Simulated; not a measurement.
# BaTiO3, r2SCAN with spin-orbit coupling: a self-consistent calculation at fixed positions

Program: an electronic-structure code (development build), plane waves with its own PAW datasets. The cell matches entry 2100860 of the Crystallography Open Database, at 1.004 times its volume per atom.

## Input

Lengths are in Å, energies in eV and positions fractional. Keys for the starting density, mixing and convergence are left out.

```yaml
crystal:
  lattice:
    - [4.004761, 0.0, 0.0]
    - [0.0, 4.004761, 0.0]
    - [0.0, 0.0, 4.022984]
  atoms:
    - { symbol: Ba, position: [0.0, 0.0, 0.0] }
    - { symbol: Ti, position: [0.5, 0.5, 0.5], spin: 1, spin_axis: [0.0, 0.0, 1.0] }
    - { symbol: O, position: [0.5, 0.5, 0.0] }
    - { symbol: O, position: [0.5, 0.0, 0.5] }
    - { symbol: O, position: [0.0, 0.5, 0.5] }
kpoints:
  mp_grid: { grid: [5, 5, 5], shift: [0.0, 0.0, 0.5] }
magnetization:
  noncollinear: true
  spin_orbit: true
scf:
  occupations: { method: fermi_dirac }
hamiltonian:
  pseudopotentials: { kind: paw_fr }
  xc: r2scan
basis:
  ecutwfc: 500
```

## Result

- Free energy: -10169.5031 eV per cell, -2033.9006 eV per atom (its zero depends on the PAW datasets)
- Energy extrapolated to zero smearing: -10169.5031 eV per cell
- Valence electrons: 40
- k-points at the start of the run: 18
- Spin: spinor wavefunctions, with every site's spin moment under 0.01 μB

Electrons near each atom are the smooth valence density's integral over a sphere (radii in Å: Ba 1.40, Ti 1.40, O 0.95). The spheres may overlap, only waves up to 11 Å⁻¹ are summed, and the values aren't ionic charges.

| Atom | Electrons |
|---|---|
| Ba 1 | 7.44 |
| Ti 2 | 11.58 |
| O 3 | 5.73 |
| O 4 | 5.74 |
| O 5 | 5.74 |

Long-wave Fourier components of the smooth valence density, as its integral over the cell times exp(-iG·r), in electrons:

| h k l | d, Å | Re | Im |
|---|---|---|---|
| 0 0 1 | 4.023 | -8.52 | 0.00 |
| 0 1 0 | 4.005 | -8.51 | 0.00 |
| 1 0 0 | 4.005 | -8.51 | 0.00 |
| 0 1 1 | 2.838 | 5.49 | 0.00 |
| 0 1 -1 | 2.838 | 5.49 | 0.00 |
| 1 0 1 | 2.838 | 5.49 | 0.00 |
| 1 0 -1 | 2.838 | 5.49 | 0.00 |
| 1 1 0 | 2.832 | 5.47 | 0.00 |
| 1 -1 0 | 2.832 | 5.47 | 0.00 |
| 1 1 1 | 2.316 | 7.14 | 0.00 |
| 1 1 -1 | 2.316 | 7.14 | 0.00 |
| 1 -1 1 | 2.316 | 7.14 | 0.00 |
| 1 -1 -1 | 2.316 | 7.14 | 0.00 |
| 0 0 2 | 2.011 | 15.0 | 0.00 |

This state isn't known to be the ground state.
